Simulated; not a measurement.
# Fe2Na2As2, r2SCAN: a self-consistent calculation at fixed positions

Program: an electronic-structure code (development build), plane waves with its own PAW datasets. The cell is a known structure type with other elements put in, then strained and with its atoms displaced. It was generated, and needn't be a real material.

## Input

Lengths are in Å, energies in eV and positions fractional. Keys for the starting density, mixing and convergence are left out.

```yaml
crystal:
  lattice:
    - [4.268978, -0.017055, -0.03772]
    - [-0.017055, 4.231007, -0.034035]
    - [-0.060887, -0.054939, 6.761878]
  atoms:
    - { symbol: Fe, position: [0.924959, 0.020082, 0.002764] }
    - { symbol: Fe, position: [0.508633, 0.460072, 0.992882] }
    - { symbol: Na, position: [0.47208, 0.021801, 0.667877] }
    - { symbol: Na, position: [0.018252, 0.481388, 0.320967] }
    - { symbol: As, position: [0.494073, 0.007078, 0.199452] }
    - { symbol: As, position: [0.050648, 0.470273, 0.748536] }
kpoints:
  mp_grid: { grid: [4, 4, 3], shift: [0.0, 0.5, 0.5] }
magnetization:
  spin_polarized: false
scf:
  occupations: { method: fermi_dirac }
  lower_state_search: "off"
hamiltonian:
  pseudopotentials: { kind: paw }
  xc: r2scan
basis:
  ecutwfc: 500
```

## Result

- Free energy: -21676.6339 eV per cell, -3612.7723 eV per atom (its zero depends on the PAW datasets)
- Energy extrapolated to zero smearing: -21676.5544 eV per cell
- Valence electrons: 80
- k-points at the start of the run: 24
- Spin: not polarised

Electrons near each atom are the smooth valence density's integral over a sphere (radii in Å: Fe 1.40, Na 1.40, As 1.40). The spheres may overlap, only waves up to 11 Å⁻¹ are summed, and the values aren't ionic charges.

| Atom | Electrons |
|---|---|
| Fe 1 | 15.49 |
| Fe 2 | 15.48 |
| Na 3 | 8.34 |
| Na 4 | 8.32 |
| As 5 | 14.20 |
| As 6 | 14.01 |

Long-wave Fourier components of the smooth valence density, as the integral over the cell of the density times exp(-iG·r), in electrons:

| h k l | d, Å | Re | Im |
|---|---|---|---|
| 0 0 1 | 6.760 | 26.3 | 0.85 |
| 1 0 0 | 4.268 | -1.96 | 0.42 |
| 0 1 0 | 4.231 | 0.49 | -9.74 |
| 1 0 -1 | 3.639 | -8.13 | -0.81 |
| 0 1 -1 | 3.613 | 1.67 | 5.92 |
| 1 0 1 | 3.580 | -1.04 | 15.3 |
| 0 1 1 | 3.560 | 5.27 | -13.8 |
| 0 0 2 | 3.380 | -3.35 | -6.56 |
| 1 -1 0 | 3.017 | -11.4 | 6.61 |
| 1 1 0 | 2.992 | -11.4 | 7.27 |
| 1 1 -1 | 2.761 | 25.0 | 5.88 |
| 1 -1 -1 | 2.756 | 24.2 | 1.61 |
| 1 -1 1 | 2.754 | 20.1 | 4.25 |
| 1 1 1 | 2.712 | 22.7 | 6.05 |

This state isn't known to be the ground state. Spin polarisation was switched off, and a magnetic state may lie much lower.
